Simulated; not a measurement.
# H4O4Pb4Br4, a composed functional: a self-consistent calculation at fixed positions

Program: an electronic-structure code (development build), plane waves with its own PAW datasets. The cell is strained, with displaced atoms. It was generated, and needn't be a real material.

## Input

Lengths are in Å, energies in eV and positions fractional. Keys for the starting density, mixing and convergence are left out.

```yaml
crystal:
  lattice:
    - [7.626004, -0.058293, 0.034288]
    - [-0.032244, 4.299321, -0.014085]
    - [0.046492, -0.034526, 10.31429]
  atoms:
    - { symbol: H, position: [0.297585, 0.253186, 0.385617] }
    - { symbol: H, position: [0.199422, 0.74954, 0.887243] }
    - { symbol: H, position: [0.80113, 0.250087, 0.115049] }
    - { symbol: H, position: [0.70043, 0.748328, 0.613345] }
    - { symbol: O, position: [0.380837, 0.246574, 0.460616] }
    - { symbol: O, position: [0.121946, 0.751531, 0.962108] }
    - { symbol: O, position: [0.880092, 0.249557, 0.037144] }
    - { symbol: O, position: [0.619819, 0.7545, 0.539289] }
    - { symbol: Pb, position: [0.194136, 0.248403, 0.085001] }
    - { symbol: Pb, position: [0.309205, 0.748576, 0.584116] }
    - { symbol: Pb, position: [0.692901, 0.24822, 0.416503] }
    - { symbol: Pb, position: [0.808159, 0.751185, 0.915767] }
    - { symbol: Br, position: [0.050022, 0.754191, 0.319938] }
    - { symbol: Br, position: [0.447014, 0.247523, 0.818927] }
    - { symbol: Br, position: [0.553219, 0.750349, 0.18199] }
    - { symbol: Br, position: [0.948883, 0.243315, 0.680697] }
kpoints:
  mp_grid: { grid: [3, 4, 2], shift: [0.5, 0.5, 0.0] }
magnetization:
  spin_polarized: false
scf:
  occupations: { method: methfessel_paxton, width: 0.0161 }
  lower_state_search: "off"
hamiltonian:
  pseudopotentials: { kind: paw }
  xc:
    exchange: { pbe: { weight: 1.0, kappa: 0.71, mu: 0.1586 } }
    correlation: lda
basis:
  ecutwfc: 420
```

## Result

- Free energy: -61092.7076 eV per cell, -3818.2942 eV per atom (its zero depends on the PAW datasets)
- Energy extrapolated to zero smearing: -61092.7076 eV per cell
- Valence electrons: 112
- k-points at the start of the run: 12
- Spin: not polarised

Electrons near each atom are the smooth valence density's integral over a sphere (radii in Å: H 0.66, O 0.95, Pb 1.40, Br 1.40). The spheres may overlap, only waves up to 11 Å⁻¹ are summed, and the values aren't ionic charges.

| Atom | Electrons |
|---|---|
| H 1 | 0.96 |
| H 2 | 1.05 |
| H 3 | 0.97 |
| H 4 | 1.01 |
| O 5 | 5.77 |
| O 6 | 5.80 |
| O 7 | 5.77 |
| O 8 | 5.79 |
| Pb 9 | 11.75 |
| Pb 10 | 11.76 |
| Pb 11 | 11.76 |
| Pb 12 | 11.75 |
| Br 13 | 6.06 |
| Br 14 | 6.06 |
| Br 15 | 6.06 |
| Br 16 | 6.06 |

Long-wave Fourier components of the smooth valence density, as its integral over the cell times exp(-iG·r), in electrons:

| h k l | d, Å | Re | Im |
|---|---|---|---|
| 0 0 1 | 10.314 | -0.12 | 0.00 |
| 1 0 0 | 7.625 | -0.14 | 0.00 |
| 1 0 1 | 6.158 | 21.7 | -0.19 |
| 1 0 -1 | 6.105 | 21.7 | -0.17 |
| 0 0 2 | 5.157 | 27.5 | 0.03 |
| 0 1 0 | 4.299 | 0.90 | 0.01 |
| 1 0 2 | 4.290 | -18.3 | 0.29 |
| 1 0 -2 | 4.254 | 18.1 | -0.15 |
| 0 1 -1 | 3.977 | 9.66 | -0.03 |
| 0 1 1 | 3.959 | -9.97 | 0.03 |
| 2 0 0 | 3.813 | -15.0 | 0.39 |
| 1 -1 0 | 3.769 | 0.21 | 0.17 |
| 1 1 0 | 3.721 | 0.01 | 0.14 |
| 2 0 1 | 3.587 | -14.7 | 0.15 |

This state isn't known to be the ground state.
